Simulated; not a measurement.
# Cd2Pr2, PBE: a self-consistent calculation at fixed positions

Program: an electronic-structure code (development build), plane waves with its own PAW datasets. The cell matches entry 1524969 of the Crystallography Open Database, at 0.987 times its volume per atom.

## Input

Lengths are in Å, energies in eV and positions fractional. Keys for the starting density, mixing and convergence are left out.

```yaml
crystal:
  lattice:
    - [3.75361583, 0.0, 0.0]
    - [0.0, 7.50723166, 0.0]
    - [0.0, 0.0, 3.88305086]
  atoms:
    - { symbol: Cd, position: [0.0, 0.0, 0.0] }
    - { symbol: Cd, position: [0.0, 0.5, 0.0] }
    - { symbol: Pr, position: [0.5, 0.25, 0.5], spin: 2.0 }
    - { symbol: Pr, position: [0.5, 0.75, 0.5], spin: 2.0 }
kpoints:
  mp_grid: { grid: [5, 3, 5], shift: [0.5, 0.0, 0.0] }
magnetization:
  spin_polarized: true
scf:
  occupations: { method: fermi_dirac }
hamiltonian:
  pseudopotentials: { kind: paw }
  xc: pbe
basis:
  ecutwfc: 420
```

## Result

- Free energy: -30379.1861 eV per cell, -7594.7965 eV per atom (its zero depends on the PAW datasets)
- Energy extrapolated to zero smearing: -30378.9641 eV per cell
- Valence electrons: 66
- k-points at the start of the run: 38 (the crystal's symmetry wasn't imposed)
- Spin: collinear
- Total spin moment of the cell: about 5.4 μB

Electrons near each atom are the smooth valence density's integral over a sphere (radii in Å: Cd 1.40, Pr 1.40). The spheres may overlap, only waves up to 11 Å⁻¹ are summed, and the values aren't ionic charges. The spin moments are the program's own, from other spheres that don't overlap.

| Atom | Electrons | Spin moment, μB |
|---|---|---|
| Cd 1 | 18.84 | 0.04 |
| Cd 2 | 18.84 | 0.04 |
| Pr 3 | 10.46 | 2.37 |
| Pr 4 | 10.46 | 2.37 |

Long-wave Fourier components of the smooth valence density, as the integral over the cell of the density times exp(-iG·r), in electrons:

| h k l | d, Å | Re | Im |
|---|---|---|---|
| 0 0 1 | 3.883 | 16.0 | 0.00 |
| 0 2 0 | 3.754 | 16.0 | 0.00 |
| 1 0 0 | 3.754 | 16.0 | 0.00 |
| 0 2 1 | 2.699 | 34.4 | 0.00 |
| 0 2 -1 | 2.699 | 34.4 | 0.00 |
| 1 0 1 | 2.699 | 34.4 | 0.00 |
| 1 0 -1 | 2.699 | 34.4 | 0.00 |
| 1 2 0 | 2.654 | 33.8 | 0.00 |
| 1 -2 0 | 2.654 | 33.8 | 0.00 |
| 1 2 1 | 2.191 | 13.9 | 0.00 |
| 1 2 -1 | 2.191 | 13.9 | 0.00 |
| 1 -2 1 | 2.191 | 13.9 | 0.00 |
| 1 -2 -1 | 2.191 | 13.9 | 0.00 |
| 0 0 2 | 1.942 | 22.3 | 0.00 |

This state isn't known to be the ground state. An open f shell has many self-consistent states, and a run often ends in a higher one.
